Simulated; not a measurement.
# Ge4Zr2, HSE06: a self-consistent calculation at fixed positions

Program: an electronic-structure code (development build), plane waves with its own PAW datasets. The cell matches entry 2310672 of the Crystallography Open Database, at 1.010 times its volume per atom.

## Input

Lengths are in Å, energies in eV and positions fractional. Keys for the starting density, mixing and convergence are left out.

```yaml
crystal:
  lattice:
    - [3.802073, 0.0, 0.0]
    - [1.901036, -7.512739, 0.0]
    - [0.0, 0.0, -3.773276]
  atoms:
    - { symbol: Ge, position: [0.75, 0.5, 0.75] }
    - { symbol: Ge, position: [0.25, 0.5, 0.25] }
    - { symbol: Zr, position: [0.106, 0.788, 0.75] }
    - { symbol: Zr, position: [0.894, 0.212, 0.25] }
    - { symbol: Ge, position: [0.441, 0.118, 0.75] }
    - { symbol: Ge, position: [0.559, 0.882, 0.25] }
kpoints:
  mp_grid: { grid: [3, 2, 3], shift: [0, 0, 0] }
magnetization:
  spin_polarized: false
scf:
  occupations: { method: fermi_dirac }
hamiltonian:
  pseudopotentials: { kind: paw }
  xc: hse06
basis:
  ecutwfc: 420
```

## Result

The hybrid ran on the mesh above. Its free energy and density were then corrected to a 5×3×5 mesh, by adding the change that a PBE run showed between the two meshes.

- Free energy: -25559.5585 eV per cell, -4259.9264 eV per atom (its zero depends on the PAW datasets)
- Valence electrons: 80
- k-points at the start of the run: 8
- Spin: not polarised

Electrons near each atom are the smooth valence density's integral over a sphere (radii in Å: Ge 1.40, Zr 1.40). The spheres may overlap, only waves up to 11 Å⁻¹ are summed, and the values aren't ionic charges.

| Atom | Electrons |
|---|---|
| Ge 1 | 13.09 |
| Ge 2 | 13.09 |
| Zr 3 | 10.08 |
| Zr 4 | 10.08 |
| Ge 5 | 13.20 |
| Ge 6 | 13.20 |

Long-wave Fourier components of the smooth valence density, as its integral over the cell times exp(-iG·r), in electrons:

| h k l | d, Å | Re | Im |
|---|---|---|---|
| 0 1 0 | 7.513 | -1.89 | 0.00 |
| 0 2 0 | 3.756 | 10.3 | 0.00 |
| 1 0 0 | 3.686 | -8.57 | 0.00 |
| 1 1 0 | 3.686 | -8.57 | 0.00 |
| 0 1 1 | 3.372 | 0.97 | 0.00 |
| 0 1 -1 | 3.372 | -0.97 | 0.00 |
| 1 2 0 | 3.028 | -13.5 | 0.00 |
| 1 -1 0 | 3.028 | -13.5 | 0.00 |
| 0 2 1 | 2.662 | 13.4 | 0.00 |
| 0 2 -1 | 2.662 | -13.4 | 0.00 |
| 1 0 1 | 2.637 | -5.30 | 0.00 |
| 1 0 -1 | 2.637 | 5.30 | 0.00 |
| 1 1 1 | 2.637 | 5.30 | 0.00 |
| 1 1 -1 | 2.637 | -5.30 | 0.00 |

This state isn't known to be the ground state.
